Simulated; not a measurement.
# Co4Nb4Sn4, a composed functional: a self-consistent calculation at fixed positions

Program: an electronic-structure code (development build), plane waves with its own PAW datasets. The cell is a crystal's, with a point defect. It was generated, and needn't be a real material.

## Input

Lengths are in Å, energies in eV and positions fractional. Keys for the starting density, mixing and convergence are left out.

```yaml
crystal:
  lattice:
    - [-2.882045, 0.052213, 3.009879]
    - [3.048634, -6.160474, 3.072043]
    - [2.85856, 6.074825, 3.09082]
  atoms:
    - { symbol: Co, position: [0.00355, 0.235099, 0.742529] }
    - { symbol: Nb, position: [0.06756, 0.769908, 0.221795] }
    - { symbol: Co, position: [0.566171, 0.266094, 0.234132] }
    - { symbol: Co, position: [0.478651, 0.731516, 0.752104] }
    - { symbol: Nb, position: [0.959191, 0.979364, 0.997439] }
    - { symbol: Nb, position: [0.039214, 0.485457, 0.504904] }
    - { symbol: Nb, position: [0.497019, 0.995875, 0.457469] }
    - { symbol: Co, position: [0.463896, 0.480255, 0.022353] }
    - { symbol: Sn, position: [0.951496, 0.157646, 0.382797] }
    - { symbol: Sn, position: [0.021762, 0.57569, 0.847818] }
    - { symbol: Sn, position: [0.406449, 0.111482, 0.820546] }
    - { symbol: Sn, position: [0.519283, 0.567693, 0.337899] }
kpoints:
  mp_grid: { grid: [4, 3, 3], shift: [0.5, 0.0, 0.5] }
magnetization:
  spin_polarized: false
scf:
  occupations: { method: gaussian, width: 0.1912 }
  lower_state_search: "off"
hamiltonian:
  pseudopotentials: { kind: paw }
  xc: { exchange: b88, correlation: vwn5 }
basis:
  ecutwfc: 420
```

## Result

- Free energy: -63497.9118 eV per cell, -5291.4927 eV per atom (its zero depends on the PAW datasets)
- Energy extrapolated to zero smearing: -63497.7615 eV per cell
- Valence electrons: 176
- k-points at the start of the run: 18
- Spin: not polarised

Electrons near each atom are the smooth valence density's integral over a sphere (radii in Å: Co 1.39, Nb 1.40, Sn 1.40). The spheres may overlap, only waves up to 11 Å⁻¹ are summed, and the values aren't ionic charges.

| Atom | Electrons |
|---|---|
| Co 1 | 17.12 |
| Nb 2 | 11.56 |
| Co 3 | 17.15 |
| Co 4 | 16.56 |
| Nb 5 | 11.38 |
| Nb 6 | 11.81 |
| Nb 7 | 11.64 |
| Co 8 | 16.84 |
| Sn 9 | 13.21 |
| Sn 10 | 12.93 |
| Sn 11 | 12.94 |
| Sn 12 | 13.15 |

Long-wave Fourier components of the smooth valence density, as the integral over the cell of the density times exp(-iG·r), in electrons:

| h k l | d, Å | Re | Im |
|---|---|---|---|
| 0 1 0 | 7.064 | -11.2 | -13.6 |
| 0 0 1 | 6.928 | 4.68 | 2.61 |
| 0 1 -1 | 6.115 | -0.58 | 2.74 |
| 0 1 1 | 4.264 | -11.6 | 8.49 |
| 1 0 0 | 4.162 | -9.08 | -6.35 |
| 0 2 -1 | 3.708 | -7.91 | 12.3 |
| 0 1 -2 | 3.649 | -5.68 | 0.89 |
| 1 0 1 | 3.648 | 6.78 | 7.67 |
| 1 1 0 | 3.620 | 18.0 | -3.85 |
| 1 -1 0 | 3.553 | 0.61 | 11.5 |
| 0 2 0 | 3.532 | -1.58 | -25.9 |
| 1 0 -1 | 3.493 | -18.5 | -16.7 |
| 1 -1 1 | 3.482 | -5.61 | -27.6 |
| 0 0 2 | 3.464 | -24.4 | 26.7 |

This state isn't known to be the ground state. Spin polarisation was switched off, and a magnetic state may lie much lower.
